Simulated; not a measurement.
# C4K2Cu2, PBE: a self-consistent calculation at fixed positions

Program: an electronic-structure code (development build), plane waves with its own PAW datasets. The cell matches entry 1536164 of the Crystallography Open Database, at 0.997 times its volume per atom.

## Input

Lengths are in Å, energies in eV and positions fractional. Keys for the starting density, mixing and convergence are left out.

```yaml
crystal:
  lattice:
    - [4.905016, 0.0, 0.0]
    - [0.0, 4.905016, 0.0]
    - [0.0, 0.0, 7.600387]
  atoms:
    - { symbol: C, position: [0.1223, 0.5, 0.5] }
    - { symbol: C, position: [0.5, 0.1223, 0.0] }
    - { symbol: C, position: [0.8777, 0.5, 0.5] }
    - { symbol: C, position: [0.5, 0.8777, 0.0] }
    - { symbol: K, position: [0.0, 0.0, 0.25] }
    - { symbol: K, position: [0.0, 0.0, 0.75] }
    - { symbol: Cu, position: [0.5, 0.5, 0.0] }
    - { symbol: Cu, position: [0.5, 0.5, 0.5] }
kpoints:
  mp_grid: { grid: [4, 4, 3], shift: [0.5, 0.5, 0.0] }
magnetization:
  spin_polarized: false
scf:
  occupations: { method: fermi_dirac }
  lower_state_search: "off"
hamiltonian:
  pseudopotentials: { kind: paw }
  xc: pbe
basis:
  ecutwfc: 420
```

## Result

- Free energy: -17327.2828 eV per cell, -2165.9103 eV per atom (its zero depends on the PAW datasets)
- Energy extrapolated to zero smearing: -17327.2828 eV per cell
- Valence electrons: 72
- k-points at the start of the run: 6
- Spin: not polarised

Electrons near each atom are the smooth valence density's integral over a sphere (radii in Å: C 1.06, K 1.40, Cu 1.40). The spheres may overlap, only waves up to 11 Å⁻¹ are summed, and the values aren't ionic charges.

| Atom | Electrons |
|---|---|
| C 1 | 4.45 |
| C 2 | 4.45 |
| C 3 | 4.45 |
| C 4 | 4.45 |
| K 5 | 7.76 |
| K 6 | 7.76 |
| Cu 7 | 18.95 |
| Cu 8 | 18.95 |

Long-wave Fourier components of the smooth valence density, as its integral over the cell times exp(-iG·r), in electrons:

| h k l | d, Å | Re | Im |
|---|---|---|---|
| 0 1 0 | 4.905 | -22.2 | 0.00 |
| 1 0 0 | 4.905 | -22.2 | 0.00 |
| 0 1 1 | 4.121 | 10.7 | 0.00 |
| 0 1 -1 | 4.121 | 10.7 | 0.00 |
| 1 0 1 | 4.121 | -10.7 | 0.00 |
| 1 0 -1 | 4.121 | -10.7 | 0.00 |
| 0 0 2 | 3.800 | 31.4 | 0.00 |
| 1 1 0 | 3.468 | 34.4 | 0.00 |
| 1 -1 0 | 3.468 | 34.4 | 0.00 |
| 0 1 2 | 3.004 | -40.6 | 0.00 |
| 0 1 -2 | 3.004 | -40.6 | 0.00 |
| 1 0 2 | 3.004 | -40.6 | 0.00 |
| 1 0 -2 | 3.004 | -40.6 | 0.00 |
| 1 1 2 | 2.562 | 12.7 | 0.00 |

This state isn't known to be the ground state.
